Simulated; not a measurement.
# F6ZrNb, r2SCAN: a self-consistent calculation at fixed positions

Program: an electronic-structure code (development build), plane waves with its own PAW datasets. The cell is a known structure type with other elements put in, then strained and with its atoms displaced. It was generated, and needn't be a real material.

## Input

Lengths are in Å, energies in eV and positions fractional. Keys for the starting density, mixing and convergence are left out.

```yaml
crystal:
  lattice:
    - [0.001261, 4.101484, 4.111822]
    - [4.117343, -9.0e-05, 4.113173]
    - [4.121973, 4.107464, -0.00472]
  atoms:
    - { symbol: F, position: [0.252865, 0.75178, 0.257997] }
    - { symbol: F, position: [0.205371, 0.759585, 0.745029] }
    - { symbol: F, position: [0.758005, 0.239543, 0.759345] }
    - { symbol: F, position: [0.748484, 0.252274, 0.251816] }
    - { symbol: F, position: [0.210847, 0.236976, 0.802761] }
    - { symbol: F, position: [0.724314, 0.790711, 0.220502] }
    - { symbol: Zr, position: [0.994574, 0.008695, 0.976406] }
    - { symbol: Nb, position: [0.484638, 0.501619, 0.499778] }
kpoints:
  mp_grid: { grid: [4, 4, 4], shift: [0.5, 0.0, 0.0] }
magnetization:
  spin_polarized: false
scf:
  occupations: { method: fermi_dirac, width: 0.0837 }
  lower_state_search: "off"
hamiltonian:
  pseudopotentials: { kind: paw }
  xc: r2scan
basis:
  ecutwfc: 500
```

## Result

- Free energy: -13624.2496 eV per cell, -1703.0312 eV per atom (its zero depends on the PAW datasets)
- Energy extrapolated to zero smearing: -13624.1481 eV per cell
- Valence electrons: 67
- k-points at the start of the run: 32
- Spin: not polarised

Electrons near each atom are the smooth valence density's integral over a sphere (radii in Å: F 0.96, Zr 1.40, Nb 1.40). The spheres may overlap, only waves up to 11 Å⁻¹ are summed, and the values aren't ionic charges.

| Atom | Electrons |
|---|---|
| F 1 | 6.80 |
| F 2 | 6.81 |
| F 3 | 6.84 |
| F 4 | 6.78 |
| F 5 | 6.84 |
| F 6 | 6.79 |
| Zr 7 | 10.87 |
| Nb 8 | 11.53 |

Long-wave Fourier components of the smooth valence density, as its integral over the cell times exp(-iG·r), in electrons:

| h k l | d, Å | Re | Im |
|---|---|---|---|
| 0 0 1 | 4.755 | 1.83 | 0.88 |
| 0 1 0 | 4.748 | 1.80 | -0.52 |
| 1 1 1 | 4.748 | -3.72 | 0.00 |
| 1 0 0 | 4.746 | 1.36 | -0.23 |
| 0 1 1 | 4.119 | 28.7 | -1.35 |
| 1 1 0 | 4.115 | 29.0 | 0.44 |
| 1 0 1 | 4.104 | 28.1 | 6.85 |
| 1 0 -1 | 2.912 | 2.45 | -4.10 |
| 1 2 1 | 2.910 | 1.50 | 0.17 |
| 1 1 2 | 2.909 | 0.94 | 1.76 |
| 0 1 -1 | 2.908 | 2.37 | -2.49 |
| 1 -1 0 | 2.905 | 1.24 | 3.02 |
| 2 1 1 | 2.904 | 0.81 | 3.22 |
| 0 1 2 | 2.485 | 2.22 | 0.45 |

This state isn't known to be the ground state.
